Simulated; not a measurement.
# Sr8Pd8Se3, r2SCAN: a self-consistent calculation at fixed positions

Program: an electronic-structure code (development build), plane waves with its own PAW datasets. The cell is a crystal's, with a point defect. It was generated, and needn't be a real material.

## Input

Lengths are in Å, energies in eV and positions fractional. Keys for the starting density, mixing and convergence are left out.

```yaml
crystal:
  lattice:
    - [3.227486, 2.93187, 7.914583]
    - [5.237812, -2.981931, -0.012532]
    - [2.011965, 6.016772, -8.003717]
  atoms:
    - { symbol: Sr, position: [0.403191, 0.307275, 0.067694] }
    - { symbol: Sr, position: [0.92717, 0.80195, 0.570881] }
    - { symbol: Sr, position: [0.469217, 0.830849, 0.303498] }
    - { symbol: Sr, position: [0.964577, 0.356072, 0.835405] }
    - { symbol: Sr, position: [0.066762, 0.232603, 0.414657] }
    - { symbol: Sr, position: [0.6013, 0.718108, 0.935413] }
    - { symbol: Sr, position: [0.049729, 0.668045, 0.19547] }
    - { symbol: Sr, position: [0.532308, 0.168288, 0.69309] }
    - { symbol: Pd, position: [0.139655, 0.111137, 0.1222] }
    - { symbol: Pd, position: [0.631079, 0.604219, 0.634491] }
    - { symbol: Pd, position: [0.234341, 0.472128, 0.743494] }
    - { symbol: Pd, position: [0.758906, 0.989327, 0.269693] }
    - { symbol: Pd, position: [0.367581, 0.387735, 0.376332] }
    - { symbol: Pd, position: [0.871061, 0.867004, 0.856907] }
    - { symbol: Pd, position: [0.243789, 0.012273, 0.725426] }
    - { symbol: Pd, position: [0.740805, 0.528791, 0.237153] }
    - { symbol: Se, position: [0.678203, 0.274552, 0.434703] }
    - { symbol: Se, position: [0.3166, 0.702895, 0.560252] }
    - { symbol: Se, position: [0.802564, 0.181639, 0.056591] }
kpoints:
  mp_grid: { grid: [3, 3, 2], shift: [0.0, 0.0, 0.5] }
magnetization:
  spin_polarized: false
scf:
  occupations: { method: fermi_dirac, width: 0.0194 }
  lower_state_search: "off"
hamiltonian:
  pseudopotentials: { kind: paw }
  xc: r2scan
basis:
  ecutwfc: 500
```

## Result

- Free energy: -100775.1776 eV per cell, -5303.9567 eV per atom (its zero depends on the PAW datasets)
- Energy extrapolated to zero smearing: -100775.1769 eV per cell
- Valence electrons: 272
- k-points at the start of the run: 9
- Spin: not polarised

Electrons near each atom are the smooth valence density's integral over a sphere (radii in Å: Sr 1.40, Pd 1.40, Se 1.40). The spheres may overlap, only waves up to 11 Å⁻¹ are summed, and the values aren't ionic charges.

| Atom | Electrons |
|---|---|
| Sr 1 | 8.03 |
| Sr 2 | 8.04 |
| Sr 3 | 8.05 |
| Sr 4 | 8.05 |
| Sr 5 | 8.04 |
| Sr 6 | 8.02 |
| Sr 7 | 8.04 |
| Sr 8 | 8.03 |
| Pd 9 | 17.23 |
| Pd 10 | 17.30 |
| Pd 11 | 17.23 |
| Pd 12 | 17.36 |
| Pd 13 | 17.34 |
| Pd 14 | 17.24 |
| Pd 15 | 17.29 |
| Pd 16 | 17.29 |
| Se 17 | 15.08 |
| Se 18 | 15.08 |
| Se 19 | 15.01 |

Long-wave Fourier components of the smooth valence density, as its integral over the cell times exp(-iG·r), in electrons:

| h k l | d, Å | Re | Im |
|---|---|---|---|
| 0 0 1 | 9.227 | -16.4 | -5.15 |
| 1 0 0 | 8.132 | -4.52 | 13.0 |
| 1 0 -1 | 7.953 | 1.88 | 13.8 |
| 0 1 0 | 5.949 | -3.80 | -11.9 |
| 1 1 -1 | 5.177 | -17.1 | 2.90 |
| 0 1 -1 | 5.148 | 52.1 | -7.32 |
| 1 0 1 | 5.135 | 60.9 | 14.8 |
| 1 1 0 | 5.071 | 17.3 | 4.58 |
| 1 0 -2 | 5.001 | 12.3 | 6.11 |
| 0 1 1 | 4.864 | -1.08 | -13.5 |
| 0 0 2 | 4.614 | -36.3 | -10.9 |
| 1 -1 0 | 4.571 | 36.4 | 8.44 |
| 2 0 -1 | 4.466 | 8.08 | 0.97 |
| 1 -1 -1 | 4.436 | 8.67 | 1.20 |

This state isn't known to be the ground state.
